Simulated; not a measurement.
# Ga2Ba2Ge2H2, r2SCAN: a self-consistent calculation at fixed positions

Program: an electronic-structure code (development build), plane waves with its own PAW datasets. The cell is strained, with displaced atoms. It was generated, and needn't be a real material.

## Input

Lengths are in Å, energies in eV and positions fractional. Keys for the starting density, mixing and convergence are left out.

```yaml
crystal:
  lattice:
    - [2.396466, 3.658122, -5.240993]
    - [-2.345295, 3.679105, 0.036342]
    - [2.367079, 3.742209, 5.28927]
  atoms:
    - { symbol: Ga, position: [0.055697, 0.670036, 0.606011] }
    - { symbol: Ga, position: [0.563086, 0.661151, 0.109042] }
    - { symbol: Ba, position: [0.004359, 0.997714, 0.000717] }
    - { symbol: Ba, position: [0.498466, 0.014759, 0.49783] }
    - { symbol: Ge, position: [0.444086, 0.339737, 0.887227] }
    - { symbol: Ge, position: [0.941442, 0.326306, 0.390076] }
    - { symbol: H, position: [0.395131, 0.657482, 0.277537] }
    - { symbol: H, position: [0.887841, 0.677194, 0.771921] }
kpoints:
  mp_grid: { grid: [3, 5, 3], shift: [0.0, 0.0, 0.5] }
magnetization:
  spin_polarized: false
scf:
  occupations: { method: fermi_dirac }
  lower_state_search: "off"
hamiltonian:
  pseudopotentials: { kind: paw }
  xc: r2scan
basis:
  ecutwfc: 500
```

## Result

- Free energy: -28151.6249 eV per cell, -3518.9531 eV per atom (its zero depends on the PAW datasets)
- Energy extrapolated to zero smearing: -28151.6203 eV per cell
- Valence electrons: 76
- k-points at the start of the run: 23
- Spin: not polarised

Electrons near each atom are the smooth valence density's integral over a sphere (radii in Å: Ga 1.40, Ba 1.40, Ge 1.40, H 0.66). The spheres may overlap, only waves up to 11 Å⁻¹ are summed, and the values aren't ionic charges.

| Atom | Electrons |
|---|---|
| Ga 1 | 12.02 |
| Ga 2 | 12.01 |
| Ba 3 | 7.33 |
| Ba 4 | 7.33 |
| Ge 5 | 12.87 |
| Ge 6 | 12.90 |
| H 7 | 0.68 |
| H 8 | 0.68 |

Long-wave Fourier components of the smooth valence density, as its integral over the cell times exp(-iG·r), in electrons:

| h k l | d, Å | Re | Im |
|---|---|---|---|
| 0 0 1 | 6.380 | -0.32 | -0.13 |
| 1 0 0 | 6.355 | 0.09 | 0.46 |
| 1 0 -1 | 5.265 | -29.9 | 0.05 |
| 0 1 1 | 4.042 | -1.13 | 0.46 |
| 1 0 1 | 3.997 | -12.0 | -0.23 |
| 1 1 0 | 3.994 | 1.25 | 0.26 |
| 0 1 0 | 3.963 | -12.3 | -0.53 |
| 1 1 1 | 3.689 | -12.6 | -0.62 |
| 1 0 -2 | 3.219 | 0.36 | 0.31 |
| 2 0 -1 | 3.209 | -0.05 | -1.37 |
| 0 0 2 | 3.190 | 13.5 | 2.06 |
| 1 -1 -1 | 3.187 | 13.8 | -1.82 |
| 2 0 0 | 3.177 | 36.7 | 1.82 |
| 1 1 -1 | 3.146 | 36.6 | 1.47 |

This state isn't known to be the ground state.
